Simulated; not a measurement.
# Mg2Sb2, PBE: a self-consistent calculation at fixed positions

Program: an electronic-structure code (development build), plane waves with its own PAW datasets. The cell is a crystal's, with a point defect. It was generated, and needn't be a real material.

## Input

Lengths are in Å, energies in eV and positions fractional. Keys for the starting density, mixing and convergence are left out.

```yaml
crystal:
  lattice:
    - [4.605994, 0.13465, -0.124804]
    - [-2.186387, 3.937189, 0.056961]
    - [-0.205322, -0.010335, 7.916891]
  atoms:
    - { symbol: Mg, position: [0.307754, 0.625482, 0.623792] }
    - { symbol: Mg, position: [0.649573, 0.310816, 0.336546] }
    - { symbol: Sb, position: [0.659802, 0.308784, 0.750923] }
    - { symbol: Sb, position: [0.329832, 0.658723, 0.257409] }
kpoints:
  mp_grid: { grid: [5, 5, 3], shift: [0.5, 0.5, 0.5] }
magnetization:
  spin_polarized: false
scf:
  occupations: { method: fermi_dirac }
  lower_state_search: "off"
hamiltonian:
  pseudopotentials: { kind: paw }
  xc: pbe
basis:
  ecutwfc: 420
```

## Result

- Free energy: -16816.0519 eV per cell, -4204.0130 eV per atom (its zero depends on the PAW datasets)
- Energy extrapolated to zero smearing: -16815.9683 eV per cell
- Valence electrons: 50
- k-points at the start of the run: 38
- Spin: not polarised

Electrons near each atom are the smooth valence density's integral over a sphere (radii in Å: Mg 1.40, Sb 1.40). The spheres may overlap, only waves up to 11 Å⁻¹ are summed, and the values aren't ionic charges.

| Atom | Electrons |
|---|---|
| Mg 1 | 8.91 |
| Mg 2 | 8.96 |
| Sb 3 | 13.03 |
| Sb 4 | 13.16 |

Long-wave Fourier components of the smooth valence density, as its integral over the cell times exp(-iG·r), in electrons:

| h k l | d, Å | Re | Im |
|---|---|---|---|
| 0 0 1 | 7.908 | -12.0 | -1.44 |
| 1 0 0 | 4.089 | -18.7 | -1.44 |
| 0 1 0 | 3.999 | -18.3 | -2.68 |
| 0 0 2 | 3.954 | -25.1 | 0.26 |
| 1 -1 0 | 3.888 | -18.7 | 1.32 |
| 1 0 -1 | 3.704 | 12.0 | 0.96 |
| 0 1 -1 | 3.569 | -2.57 | -1.14 |
| 0 1 1 | 3.568 | 13.7 | -0.13 |
| 1 0 1 | 3.564 | -2.68 | 3.74 |
| 1 -1 -1 | 3.552 | -2.11 | -2.11 |
| 1 -1 1 | 3.429 | 10.8 | -1.94 |
| 1 0 -2 | 2.912 | 21.4 | -0.82 |
| 1 -1 -2 | 2.836 | -0.14 | 3.05 |
| 0 1 -2 | 2.812 | -1.19 | 1.74 |

This state isn't known to be the ground state.
